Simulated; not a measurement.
# GdH2, PBE +U with spin-orbit coupling: a self-consistent calculation at fixed positions

Program: an electronic-structure code (development build), plane waves with its own PAW datasets. The cell is strained, with displaced atoms. It was generated, and needn't be a real material.

## Input

Lengths are in Å, energies in eV and positions fractional. Keys for the starting density, mixing and convergence are left out.

```yaml
crystal:
  lattice:
    - [0.045688, 2.678144, 2.604984]
    - [2.694478, -0.006537, 2.657208]
    - [2.768666, 2.804556, -0.080724]
  atoms:
    - { symbol: Gd, position: [0.05533, 0.971165, 0.974153], spin: 7, spin_axis: [0.01223, 0.71678, 0.6972] }
    - { symbol: H, position: [0.245522, 0.240868, 0.25651] }
    - { symbol: H, position: [0.746057, 0.729076, 0.745045] }
kpoints:
  mp_grid: { grid: [6, 6, 6], shift: [0.5, 0.0, 0.0] }
magnetization:
  noncollinear: true
  spin_orbit: true
scf:
  occupations: { method: fermi_dirac, width: 0.0219 }
hamiltonian:
  pseudopotentials: { kind: paw_fr }
  xc: pbe
  hubbard:
    projectors: all-electron-ortho-atomic
    sites: [{ species: Gd, l: f, u: 6.75, j: 0.7 }]
basis:
  ecutwfc: 420
```

## Result

- Free energy: -9375.8391 eV per cell, -3125.2797 eV per atom (its zero depends on the PAW datasets)
- Energy extrapolated to zero smearing: -9375.8382 eV per cell
- Valence electrons: 20
- k-points at the start of the run: 216
- Spin: spinor wavefunctions
- Total spin moment of the cell: about (0.1, 5.1, 5.0) μB

Electrons near each atom are the smooth valence density's integral over a sphere (radii in Å: Gd 1.40, H 0.66). The spheres may overlap, only waves up to 11 Å⁻¹ are summed, and the values aren't ionic charges. The spin moments are the program's own, under a smooth weight round each atom that overlaps its neighbours', so an atom can show some of a neighbour's spin and they needn't add up to the total.

| Atom | Electrons | Spin moment (x, y, z), μB |
|---|---|---|
| Gd 1 | 15.65 | 0.08, 4.79, 4.66 |
| H 2 | 0.67 | 0.00, 0.14, 0.14 |
| H 3 | 0.68 | 0.00, 0.18, 0.17 |

Eigenvalues of the Hubbard occupation matrices (spin and orbital together):

- Gd 1 4f: 0.00 0.00 0.00 0.00 0.00 0.00 0.01 1.00 1.00 1.00 1.00 1.00 1.00 1.00

Long-wave Fourier components of the smooth valence density, as the integral over the cell of the density times exp(-iG·r), in electrons:

| h k l | d, Å | Re | Im |
|---|---|---|---|
| 0 0 1 | 3.234 | 10.8 | 1.78 |
| 0 1 0 | 3.120 | 10.4 | 1.92 |
| 1 1 1 | 3.108 | 10.8 | -0.03 |
| 1 0 0 | 3.041 | 9.80 | -3.54 |
| 1 0 1 | 2.740 | 8.02 | -1.80 |
| 0 1 1 | 2.707 | 7.54 | 3.08 |
| 1 1 0 | 2.669 | 7.86 | -1.72 |
| 1 1 2 | 1.969 | 7.23 | 1.11 |
| 0 1 -1 | 1.960 | 7.26 | 0.21 |
| 1 0 -1 | 1.909 | 6.17 | -2.92 |
| 1 2 1 | 1.892 | 6.72 | 1.23 |
| 1 -1 0 | 1.885 | 5.97 | -3.03 |
| 2 1 1 | 1.867 | 6.30 | -1.88 |
| 1 0 2 | 1.692 | 4.84 | -0.12 |

This state isn't known to be the ground state.
